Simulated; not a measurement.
# CoF4, r2SCAN: a self-consistent calculation at fixed positions

Program: an electronic-structure code (development build), plane waves with its own PAW datasets. The system is an isolated atom, molecule or cluster in a periodic box.

## Input

Lengths are in Å, energies in eV and positions fractional. Keys for the starting density, mixing and convergence are left out.

```yaml
crystal:
  lattice:
    - [12.53902, 0.0, 0.0]
    - [0.0, 12.374452, 0.0]
    - [0.0, 0.0, 12.579821]
  atoms:
    - { symbol: Co, position: [0.525597601, 0.464850582, 0.515431285], spin: 3 }
    - { symbol: F, position: [0.383598551, 0.445814407, 0.566340992] }
    - { symbol: F, position: [0.536016375, 0.388700038, 0.382354405] }
    - { symbol: F, position: [0.616401449, 0.389548683, 0.617645595] }
    - { symbol: F, position: [0.569508556, 0.611299962, 0.500655059] }
kpoints:
  mp_grid: { grid: [1, 1, 1], shift: [0.0, 0.0, 0.0] }
magnetization:
  spin_polarized: true
scf:
  occupations: { method: gaussian, width: 0.1178 }
hamiltonian:
  pseudopotentials: { kind: paw }
  xc: r2scan
basis:
  ecutwfc: 500
```

## Result

- Free energy: -8365.8335 eV per cell, -1673.1667 eV per atom (its zero depends on the PAW datasets)
- Energy extrapolated to zero smearing: -8365.8335 eV per cell
- Valence electrons: 45
- k-points at the start of the run: 1
- Spin: collinear
- Total spin moment of the cell: about 5.0 μB

Electrons near each atom are the smooth valence density's integral over a sphere (radii in Å: Co 1.39, F 0.96). The spheres may overlap, only waves up to 11 Å⁻¹ are summed, and the values aren't ionic charges. The spin moments are the program's own, from other spheres that don't overlap.

| Atom | Electrons | Spin moment, μB |
|---|---|---|
| Co 1 | 16.33 | 3.14 |
| F 2 | 6.56 | 0.41 |
| F 3 | 6.56 | 0.42 |
| F 4 | 6.55 | 0.43 |
| F 5 | 6.57 | 0.40 |

Long-wave Fourier components of the smooth valence density, as its integral over the cell times exp(-iG·r), in electrons:

| h k l | d, Å | Re | Im |
|---|---|---|---|
| 0 0 1 | 12.580 | -39.8 | 4.43 |
| 1 0 0 | 12.539 | -39.5 | 7.13 |
| 0 1 0 | 12.374 | -38.4 | -10.4 |
| 1 0 1 | 8.881 | 34.7 | -8.29 |
| 1 0 -1 | 8.881 | 35.6 | -3.23 |
| 0 1 1 | 8.822 | 35.5 | 3.48 |
| 0 1 -1 | 8.822 | 33.1 | 11.8 |
| 1 1 0 | 8.808 | 34.9 | 3.64 |
| 1 -1 0 | 8.808 | 32.8 | -13.8 |
| 1 1 1 | 7.215 | -30.8 | 1.00 |
| 1 1 -1 | 7.215 | -30.3 | -5.63 |
| 1 -1 1 | 7.215 | -29.9 | 12.4 |
| 1 -1 -1 | 7.215 | -30.6 | 8.69 |
| 0 0 2 | 6.290 | 27.2 | -7.93 |

This state isn't known to be the ground state.
